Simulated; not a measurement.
# AlH3, a composed functional: a self-consistent calculation at fixed positions

Program: an electronic-structure code (development build), plane waves with its own PAW datasets. The system is an isolated atom, molecule or cluster in a periodic box.

## Input

Lengths are in Å, energies in eV and positions fractional. Keys for the starting density, mixing and convergence are left out.

```yaml
crystal:
  lattice:
    - [11.273326, 0.0, 0.0]
    - [0.0, 12.209973, 0.0]
    - [0.0, 0.0, 12.251996]
  atoms:
    - { symbol: Al, position: [0.511932088, 0.500103483, 0.530236714] }
    - { symbol: H, position: [0.440897316, 0.407075331, 0.588034436] }
    - { symbol: H, position: [0.559102684, 0.592924669, 0.594320879] }
    - { symbol: H, position: [0.548274889, 0.494881728, 0.405679121] }
kpoints:
  mp_grid: { grid: [1, 1, 1], shift: [0.0, 0.0, 0.0] }
magnetization:
  spin_polarized: false
scf:
  occupations: { method: fixed }
  lower_state_search: "off"
hamiltonian:
  pseudopotentials: { kind: paw }
  xc: { exchange: b88, correlation: vwn5 }
basis:
  ecutwfc: 420
```

## Result

- Free energy: -602.7296 eV per cell, -150.6824 eV per atom (its zero depends on the PAW datasets)
- Valence electrons: 6
- k-points at the start of the run: 1
- Spin: not polarised

Electrons near each atom are the smooth valence density's integral over a sphere (radii in Å: Al 1.40, H 0.66). The spheres may overlap, only waves up to 11 Å⁻¹ are summed, and the values aren't ionic charges.

| Atom | Electrons |
|---|---|
| Al 1 | 2.42 |
| H 2 | 0.72 |
| H 3 | 0.75 |
| H 4 | 0.71 |

Long-wave Fourier components of the smooth valence density, as its integral over the cell times exp(-iG·r), in electrons:

| h k l | d, Å | Re | Im |
|---|---|---|---|
| 0 0 1 | 12.252 | -5.05 | 1.02 |
| 0 1 0 | 12.210 | -5.29 | -0.04 |
| 1 0 0 | 11.273 | -5.45 | 0.52 |
| 0 1 1 | 8.649 | 4.40 | -0.71 |
| 0 1 -1 | 8.649 | 4.52 | 0.81 |
| 1 0 1 | 8.296 | 4.76 | -1.34 |
| 1 0 -1 | 8.296 | 4.42 | 0.48 |
| 1 1 0 | 8.283 | 4.30 | -0.46 |
| 1 -1 0 | 8.283 | 5.32 | -0.53 |
| 1 1 1 | 6.862 | -3.75 | 0.78 |
| 1 1 -1 | 6.862 | -3.52 | -0.05 |
| 1 -1 1 | 6.862 | -4.70 | 1.39 |
| 1 -1 -1 | 6.862 | -4.26 | -0.48 |
| 0 0 2 | 6.126 | 2.76 | -1.56 |

This state isn't known to be the ground state.
